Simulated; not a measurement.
# InNLu3, PBE: a self-consistent calculation at fixed positions

Program: an electronic-structure code (development build), plane waves with its own PAW datasets. The cell is a known structure type with other elements put in, at an estimated volume. It was generated, and needn't be a real material.

## Input

Lengths are in Å, energies in eV and positions fractional. Keys for the starting density, mixing and convergence are left out.

```yaml
crystal:
  lattice:
    - [4.576124, 0.0, 0.0]
    - [0.0, 4.576124, 0.0]
    - [0.0, 0.0, 4.576124]
  atoms:
    - { symbol: In, position: [0.0, 0.0, 0.0] }
    - { symbol: "N", position: [0.5, 0.5, 0.5] }
    - { symbol: Lu, position: [0.5, 0.5, 0.0] }
    - { symbol: Lu, position: [0.0, 0.5, 0.5] }
    - { symbol: Lu, position: [0.5, 0.0, 0.5] }
kpoints:
  mp_grid: { grid: [4, 4, 4], shift: [0.0, 0.0, 0.0] }
magnetization:
  spin_polarized: false
scf:
  occupations: { method: fermi_dirac }
  lower_state_search: "off"
hamiltonian:
  pseudopotentials: { kind: paw }
  xc: pbe
basis:
  ecutwfc: 420
```

## Result

- Free energy: -50183.8157 eV per cell, -10036.7631 eV per atom (its zero depends on the PAW datasets)
- Energy extrapolated to zero smearing: -50183.7897 eV per cell
- Valence electrons: 93
- k-points at the start of the run: 10
- Spin: not polarised

Electrons near each atom are the smooth valence density's integral over a sphere (radii in Å: In 1.40, N 1.02, Lu 1.40). The spheres may overlap, only waves up to 11 Å⁻¹ are summed, and the values aren't ionic charges.

| Atom | Electrons |
|---|---|
| In 1 | 11.68 |
| N 2 | 5.00 |
| Lu 3 | 23.11 |
| Lu 4 | 23.11 |
| Lu 5 | 23.11 |

Long-wave Fourier components of the smooth valence density, as its integral over the cell times exp(-iG·r), in electrons:

| h k l | d, Å | Re | Im |
|---|---|---|---|
| 0 0 1 | 4.576 | -15.0 | 0.00 |
| 0 1 0 | 4.576 | -15.0 | 0.00 |
| 1 0 0 | 4.576 | -15.0 | 0.00 |
| 0 1 1 | 3.236 | -6.16 | 0.00 |
| 0 1 -1 | 3.236 | -6.16 | 0.00 |
| 1 0 1 | 3.236 | -6.16 | 0.00 |
| 1 0 -1 | 3.236 | -6.16 | 0.00 |
| 1 1 0 | 3.236 | -6.16 | 0.00 |
| 1 -1 0 | 3.236 | -6.16 | 0.00 |
| 1 1 1 | 2.642 | 51.1 | 0.00 |
| 1 1 -1 | 2.642 | 51.1 | 0.00 |
| 1 -1 1 | 2.642 | 51.1 | 0.00 |
| 1 -1 -1 | 2.642 | 51.1 | 0.00 |
| 0 0 2 | 2.288 | 50.9 | 0.00 |

This state isn't known to be the ground state.
